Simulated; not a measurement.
# ON2, a composed functional: a self-consistent calculation at fixed positions

Program: an electronic-structure code (development build), plane waves with its own PAW datasets. The system is an isolated atom, molecule or cluster in a periodic box.

## Input

Lengths are in Å, energies in eV and positions fractional. Keys for the starting density, mixing and convergence are left out.

```yaml
crystal:
  lattice:
    - [11.455879, 0.0, 0.0]
    - [0.0, 11.057698, 0.0]
    - [0.0, 0.0, 10.550324]
  atoms:
    - { symbol: O, position: [0.496832641, 0.499204745, 0.494760004] }
    - { symbol: "N", position: [0.578114922, 0.562923074, 0.458096303] }
    - { symbol: "N", position: [0.421885078, 0.437076926, 0.541903697] }
kpoints:
  mp_grid: { grid: [1, 1, 1], shift: [0, 0, 0] }
magnetization:
  spin_polarized: true
scf:
  occupations: { method: fermi_dirac }
hamiltonian:
  pseudopotentials: { kind: paw }
  xc: { exchange: pbe, correlation: pbe, exx: { coeff: 0.106 } }
total_charge: 1
basis:
  ecutwfc: 420
```

## Result

- Free energy: -1318.1519 eV per cell, -439.3840 eV per atom (its zero depends on the PAW datasets)
- Energy extrapolated to zero smearing: -1318.1518 eV per cell
- Valence electrons: 15
- k-points at the start of the run: 1
- Spin: collinear
- Total spin moment of the cell: about 1.0 μB

Electrons near each atom are the smooth valence density's integral over a sphere (radii in Å: O 0.95, N 1.02). The spheres may overlap, only waves up to 11 Å⁻¹ are summed, and the values aren't ionic charges. The spin moments are the program's own, from other spheres that don't overlap.

| Atom | Electrons | Spin moment, μB |
|---|---|---|
| O 1 | 6.31 | -0.07 |
| N 2 | 4.99 | 0.25 |
| N 3 | 5.08 | 0.21 |

Long-wave Fourier components of the smooth valence density, as its integral over the cell times exp(-iG·r), in electrons:

| h k l | d, Å | Re | Im |
|---|---|---|---|
| 1 0 0 | 11.456 | -13.5 | -0.11 |
| 0 1 0 | 11.058 | -13.8 | -0.03 |
| 0 0 1 | 10.550 | -14.2 | -0.18 |
| 1 1 0 | 7.956 | 10.9 | 0.13 |
| 1 -1 0 | 7.956 | 14.1 | 0.08 |
| 1 0 1 | 7.761 | 13.9 | 0.28 |
| 1 0 -1 | 7.761 | 11.7 | -0.07 |
| 0 1 1 | 7.633 | 14.0 | 0.20 |
| 0 1 -1 | 7.633 | 12.3 | -0.15 |
| 1 1 1 | 6.352 | -12.1 | -0.30 |
| 1 1 -1 | 6.352 | -8.65 | 0.05 |
| 1 -1 1 | 6.352 | -13.6 | -0.25 |
| 1 -1 -1 | 6.352 | -13.2 | 0.10 |
| 2 0 0 | 5.728 | 9.72 | 0.20 |

This state isn't known to be the ground state.
